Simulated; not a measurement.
# Se4HgIn2, a composed functional: a self-consistent calculation at fixed positions

Program: an electronic-structure code (development build), plane waves with its own PAW datasets. The cell matches entry 1537377 of the Crystallography Open Database, at 1.027 times its volume per atom.

## Input

Lengths are in Å, energies in eV and positions fractional. Keys for the starting density, mixing and convergence are left out.

```yaml
crystal:
  lattice:
    - [0.0, 5.815816, 0.0]
    - [5.815816, 0.0, 0.0]
    - [2.907908, 2.907908, -5.953039]
  atoms:
    - { symbol: Se, position: [0.367, 0.407, 0.726] }
    - { symbol: Se, position: [0.593, 0.093, 0.274] }
    - { symbol: Se, position: [0.907, 0.867, 0.726] }
    - { symbol: Se, position: [0.133, 0.633, 0.274] }
    - { symbol: Hg, position: [0.0, 0.0, 0.0] }
    - { symbol: In, position: [0.75, 0.25, 0.5] }
    - { symbol: In, position: [0.5, 0.5, 0.0] }
kpoints:
  mp_grid: { grid: [4, 4, 3], shift: [0.5, 0.5, 0.0] }
magnetization:
  spin_polarized: false
scf:
  occupations: { method: gaussian, width: 0.0164 }
  lower_state_search: "off"
hamiltonian:
  pseudopotentials: { kind: paw }
  xc:
    exchange: { pbe: { weight: 1.0, kappa: 0.898, mu: 0.1562 } }
    correlation: pbesol
basis:
  ecutwfc: 420
```

## Result

- Free energy: -46610.0236 eV per cell, -6658.5748 eV per atom (its zero depends on the PAW datasets)
- Energy extrapolated to zero smearing: -46610.0236 eV per cell
- Valence electrons: 110
- k-points at the start of the run: 24
- Spin: not polarised

Electrons near each atom are the smooth valence density's integral over a sphere (radii in Å: Se 1.40, Hg 1.40, In 1.40). The spheres may overlap, only waves up to 11 Å⁻¹ are summed, and the values aren't ionic charges.

| Atom | Electrons |
|---|---|
| Se 1 | 15.01 |
| Se 2 | 15.01 |
| Se 3 | 15.01 |
| Se 4 | 15.01 |
| Hg 5 | 18.65 |
| In 6 | 11.52 |
| In 7 | 11.48 |

Long-wave Fourier components of the smooth valence density, as its integral over the cell times exp(-iG·r), in electrons:

| h k l | d, Å | Re | Im |
|---|---|---|---|
| 0 0 1 | 5.953 | 8.84 | 0.00 |
| 0 1 0 | 5.226 | 6.37 | -5.14 |
| 0 1 1 | 5.226 | 6.37 | 5.14 |
| 1 0 0 | 5.226 | 6.37 | 5.14 |
| 1 0 1 | 5.226 | 6.37 | -5.14 |
| 1 1 1 | 4.112 | 14.4 | 0.00 |
| 1 -1 0 | 4.112 | 14.4 | 0.00 |
| 1 1 0 | 3.384 | 30.3 | 45.6 |
| 1 1 2 | 3.384 | 30.3 | -45.6 |
| 1 -1 1 | 3.384 | 30.3 | 45.6 |
| 1 -1 -1 | 3.384 | 30.3 | -45.6 |
| 0 1 2 | 3.278 | 5.33 | -11.0 |
| 0 1 -1 | 3.278 | 5.33 | 11.0 |
| 1 0 2 | 3.278 | 5.33 | 11.0 |

This state isn't known to be the ground state.
